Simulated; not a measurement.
# Yb2Cr2O8, revPBE: a self-consistent calculation at fixed positions

Program: an electronic-structure code (development build), plane waves with its own PAW datasets. The cell is a known structure type with other elements put in, at an estimated volume. It was generated, and needn't be a real material.

## Input

Lengths are in Å, energies in eV and positions fractional. Keys for the starting density, mixing and convergence are left out.

```yaml
crystal:
  lattice:
    - [-3.604352, 3.604352, 3.151943]
    - [3.604352, -3.604352, 3.151943]
    - [3.604352, 3.604352, -3.151943]
  atoms:
    - { symbol: Yb, position: [0.0, 0.0, 0.0] }
    - { symbol: Yb, position: [0.75, 0.25, 0.5] }
    - { symbol: Cr, position: [0.5, 0.5, 0.0] }
    - { symbol: Cr, position: [0.25, 0.75, 0.5] }
    - { symbol: O, position: [0.51, 0.34, 0.17] }
    - { symbol: O, position: [0.09, 0.42, 0.33] }
    - { symbol: O, position: [0.17, 0.34, 0.83] }
    - { symbol: O, position: [0.09, 0.76, 0.67] }
    - { symbol: O, position: [0.24, 0.91, 0.33] }
    - { symbol: O, position: [0.66, 0.49, 0.83] }
    - { symbol: O, position: [0.58, 0.91, 0.67] }
    - { symbol: O, position: [0.66, 0.83, 0.17] }
kpoints:
  mp_grid: { grid: [4, 4, 4], shift: [0.0, 0.0, 0.0] }
magnetization:
  spin_polarized: false
scf:
  occupations: { method: fermi_dirac }
  lower_state_search: "off"
hamiltonian:
  pseudopotentials: { kind: paw }
  xc: revpbe
basis:
  ecutwfc: 420
```

## Result

- Free energy: -38927.1931 eV per cell, -3243.9328 eV per atom (its zero depends on the PAW datasets)
- Energy extrapolated to zero smearing: -38927.0450 eV per cell
- Valence electrons: 124
- k-points at the start of the run: 13
- Spin: not polarised

Electrons near each atom are the smooth valence density's integral over a sphere (radii in Å: Yb 1.40, Cr 1.40, O 0.95). The spheres may overlap, only waves up to 11 Å⁻¹ are summed, and the values aren't ionic charges.

| Atom | Electrons |
|---|---|
| Yb 1 | 21.98 |
| Yb 2 | 21.98 |
| Cr 3 | 17.96 |
| Cr 4 | 17.96 |
| O 5 | 5.83 |
| O 6 | 5.83 |
| O 7 | 5.83 |
| O 8 | 5.83 |
| O 9 | 5.83 |
| O 10 | 5.83 |
| O 11 | 5.83 |
| O 12 | 5.83 |

Long-wave Fourier components of the smooth valence density, as its integral over the cell times exp(-iG·r), in electrons:

| h k l | d, Å | Re | Im |
|---|---|---|---|
| 1 0 -1 | 4.745 | 4.70 | -4.70 |
| 0 1 0 | 4.745 | 4.70 | -4.70 |
| 0 1 -1 | 4.745 | 4.70 | 4.70 |
| 1 0 0 | 4.745 | 4.70 | 4.70 |
| 1 -1 1 | 3.604 | 65.6 | 0.00 |
| 1 -1 -1 | 3.604 | 65.6 | 0.00 |
| 0 1 1 | 2.870 | -0.11 | -0.11 |
| 0 1 -2 | 2.870 | -0.11 | 0.11 |
| 1 0 1 | 2.870 | -0.11 | 0.11 |
| 1 0 -2 | 2.870 | -0.11 | -0.11 |
| 1 -2 0 | 2.870 | -0.11 | 0.11 |
| 1 -2 1 | 2.870 | -0.11 | -0.11 |
| 2 -1 0 | 2.870 | -0.11 | 0.11 |
| 2 -1 -1 | 2.870 | -0.11 | -0.11 |

This state isn't known to be the ground state.
